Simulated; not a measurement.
# OsTi, a composed functional: a self-consistent calculation at fixed positions

Program: an electronic-structure code (development build), plane waves with its own PAW datasets. The cell matches entry 1537945 of the Crystallography Open Database, at 1.038 times its volume per atom.

## Input

Lengths are in Å, energies in eV and positions fractional. Keys for the starting density, mixing and convergence are left out.

```yaml
crystal:
  lattice:
    - [3.11862471, 0.0, 0.0]
    - [0.0, 3.11862471, 0.0]
    - [0.0, 0.0, 3.11862471]
  atoms:
    - { symbol: Os, position: [0.0, 0.0, 0.0] }
    - { symbol: Ti, position: [0.5, 0.5, 0.5] }
kpoints:
  mp_grid: { grid: [6, 6, 6], shift: [0.5, 0.5, 0.5] }
magnetization:
  spin_polarized: false
scf:
  occupations: { method: fermi_dirac }
  lower_state_search: "off"
hamiltonian:
  pseudopotentials: { kind: paw }
  xc: { exchange: { slater: 0.84, rpbe: 0.16 }, correlation: lyp }
basis:
  ecutwfc: 420
```

## Result

- Free energy: -13516.9211 eV per cell, -6758.4606 eV per atom (its zero depends on the PAW datasets)
- Energy extrapolated to zero smearing: -13516.9117 eV per cell
- Valence electrons: 28
- k-points at the start of the run: 10
- Spin: not polarised

Electrons near each atom are the smooth valence density's integral over a sphere (radii in Å: Os 1.40, Ti 1.40). The spheres may overlap, only waves up to 11 Å⁻¹ are summed, and the values aren't ionic charges.

| Atom | Electrons |
|---|---|
| Os 1 | 14.92 |
| Ti 2 | 11.25 |

Long-wave Fourier components of the smooth valence density, as its integral over the cell times exp(-iG·r), in electrons:

| h k l | d, Å | Re | Im |
|---|---|---|---|
| 0 0 1 | 3.119 | 1.92 | 0.00 |
| 0 1 0 | 3.119 | 1.92 | 0.00 |
| 1 0 0 | 3.119 | 1.92 | 0.00 |
| 0 1 1 | 2.205 | 11.4 | 0.00 |
| 0 1 -1 | 2.205 | 11.4 | 0.00 |
| 1 0 1 | 2.205 | 11.4 | 0.00 |
| 1 0 -1 | 2.205 | 11.4 | 0.00 |
| 1 1 0 | 2.205 | 11.4 | 0.00 |
| 1 -1 0 | 2.205 | 11.4 | 0.00 |
| 1 1 1 | 1.800 | -0.05 | 0.00 |
| 1 1 -1 | 1.800 | -0.05 | 0.00 |
| 1 -1 1 | 1.800 | -0.05 | 0.00 |
| 1 -1 -1 | 1.800 | -0.05 | 0.00 |
| 0 0 2 | 1.559 | 6.00 | 0.00 |

This state isn't known to be the ground state.
